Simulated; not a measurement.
# P, PBE: a self-consistent calculation at fixed positions

Program: an electronic-structure code (development build), plane waves with its own PAW datasets. The system is an isolated atom, molecule or cluster in a periodic box.

## Input

Lengths are in Å, energies in eV and positions fractional. Keys for the starting density, mixing and convergence are left out.

```yaml
crystal:
  lattice:
    - [9.314814, 0.0, 0.0]
    - [0.0, 7.368183, 0.0]
    - [0.0, 0.0, 6.050168]
  atoms:
    - { symbol: P, position: [0.451358, 0.820315, 0.022415] }
kpoints:
  mp_grid: { grid: [1, 1, 1], shift: [0.0, 0.0, 0.0] }
magnetization:
  spin_polarized: false
scf:
  occupations: { method: fermi_dirac }
  lower_state_search: "off"
hamiltonian:
  pseudopotentials: { kind: paw }
  xc: pbe
basis:
  ecutwfc: 420
```

## Result

- Free energy: -750.6872 eV per cell, -750.6872 eV per atom (its zero depends on the PAW datasets)
- Energy extrapolated to zero smearing: -750.4797 eV per cell
- Valence electrons: 5
- k-points at the start of the run: 1
- Spin: not polarised

Electrons near each atom are the smooth valence density's integral over a sphere (radii in Å: P 1.39). The spheres may overlap, only waves up to 11 Å⁻¹ are summed, and the values aren't ionic charges.

| Atom | Electrons |
|---|---|
| P 1 | 3.69 |

Long-wave Fourier components of the smooth valence density, as its integral over the cell times exp(-iG·r), in electrons:

| h k l | d, Å | Re | Im |
|---|---|---|---|
| 1 0 0 | 9.315 | -4.22 | -1.33 |
| 0 1 0 | 7.368 | 1.76 | 3.73 |
| 0 0 1 | 6.050 | 3.77 | -0.53 |
| 1 1 0 | 5.779 | -0.50 | -3.63 |
| 1 -1 0 | 5.779 | -2.49 | 2.68 |
| 1 0 1 | 5.074 | -3.33 | -0.56 |
| 1 0 -1 | 5.074 | -3.05 | -1.46 |
| 0 1 1 | 4.676 | 1.74 | 2.64 |
| 0 1 -1 | 4.676 | 0.94 | 3.02 |
| 2 0 0 | 4.657 | 2.54 | 1.78 |
| 1 1 1 | 4.179 | -0.77 | -2.70 |
| 1 1 -1 | 4.179 | 0.01 | -2.81 |
| 1 -1 1 | 4.179 | -1.60 | 2.31 |
| 1 -1 -1 | 4.179 | -2.18 | 1.77 |

This state isn't known to be the ground state.
